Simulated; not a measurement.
# S8Li2Ti3, LDA: a self-consistent calculation at fixed positions

Program: an electronic-structure code (development build), plane waves with its own PAW datasets. The cell is a known structure type with other elements put in, at an estimated volume. It was generated, and needn't be a real material.

## Input

Lengths are in Å, energies in eV and positions fractional. Keys for the starting density, mixing and convergence are left out.

```yaml
crystal:
  lattice:
    - [3.46265134, 5.99748764, 0.0]
    - [-3.46265134, 5.99748764, 0.0]
    - [0.0, -3.9983251, 6.12450253]
  atoms:
    - { symbol: S, position: [0.10064, 0.57897, 0.78025] }
    - { symbol: S, position: [0.10064, 0.10064, 0.78025] }
    - { symbol: S, position: [0.57897, 0.10064, 0.78025] }
    - { symbol: S, position: [0.89936, 0.42103, 0.21975] }
    - { symbol: S, position: [0.42103, 0.89936, 0.21975] }
    - { symbol: S, position: [0.89936, 0.89936, 0.21975] }
    - { symbol: Li, position: [0.15772, 0.15772, 0.47316] }
    - { symbol: Li, position: [0.84228, 0.84228, 0.52684] }
    - { symbol: S, position: [0.40525, 0.40525, 0.21575] }
    - { symbol: S, position: [0.59475, 0.59475, 0.78425] }
    - { symbol: Ti, position: [0.5, 0.5, 0.0], spin: 1.0 }
    - { symbol: Ti, position: [0.0, 0.5, 0.0], spin: 1.0 }
    - { symbol: Ti, position: [0.5, 0.0, 0.0], spin: 1.0 }
kpoints:
  mp_grid: { grid: [3, 3, 3], shift: [0.0, 0.0, 0.0] }
magnetization:
  spin_polarized: true
scf:
  occupations: { method: fermi_dirac }
hamiltonian:
  pseudopotentials: { kind: paw }
  xc: lda
basis:
  ecutwfc: 420
```

## Result

- Free energy: -14725.1446 eV per cell, -1132.7034 eV per atom (its zero depends on the PAW datasets)
- Energy extrapolated to zero smearing: -14725.0584 eV per cell
- Valence electrons: 90
- k-points at the start of the run: 6
- Spin: collinear, with every site's spin moment under 0.01 μB

Electrons near each atom are the smooth valence density's integral over a sphere (radii in Å: S 1.32, Li 1.40, Ti 1.40). The spheres may overlap, only waves up to 11 Å⁻¹ are summed, and the values aren't ionic charges.

| Atom | Electrons |
|---|---|
| S 1 | 5.29 |
| S 2 | 5.29 |
| S 3 | 5.29 |
| S 4 | 5.29 |
| S 5 | 5.29 |
| S 6 | 5.29 |
| Li 7 | 2.64 |
| Li 8 | 2.64 |
| S 9 | 5.36 |
| S 10 | 5.36 |
| Ti 11 | 11.25 |
| Ti 12 | 11.25 |
| Ti 13 | 11.25 |

Long-wave Fourier components of the smooth valence density, as its integral over the cell times exp(-iG·r), in electrons:

| h k l | d, Å | Re | Im |
|---|---|---|---|
| 0 0 1 | 6.125 | 33.8 | 0.00 |
| 0 1 0 | 5.701 | -8.29 | 0.00 |
| 1 0 0 | 5.701 | -8.29 | 0.00 |
| 1 1 -1 | 5.701 | -8.29 | 0.00 |
| 0 1 -1 | 5.022 | -13.2 | 0.00 |
| 1 0 -1 | 5.022 | -13.2 | 0.00 |
| 1 1 0 | 5.022 | -13.2 | 0.00 |
| 0 1 1 | 3.647 | -10.2 | 0.00 |
| 1 0 1 | 3.647 | -10.2 | 0.00 |
| 1 1 -2 | 3.647 | -10.2 | 0.00 |
| 1 2 -1 | 3.463 | -3.92 | 0.00 |
| 1 -1 0 | 3.463 | -3.92 | 0.00 |
| 2 1 -1 | 3.463 | -3.92 | 0.00 |
| 0 1 -2 | 3.133 | -6.36 | 0.00 |

This state isn't known to be the ground state.
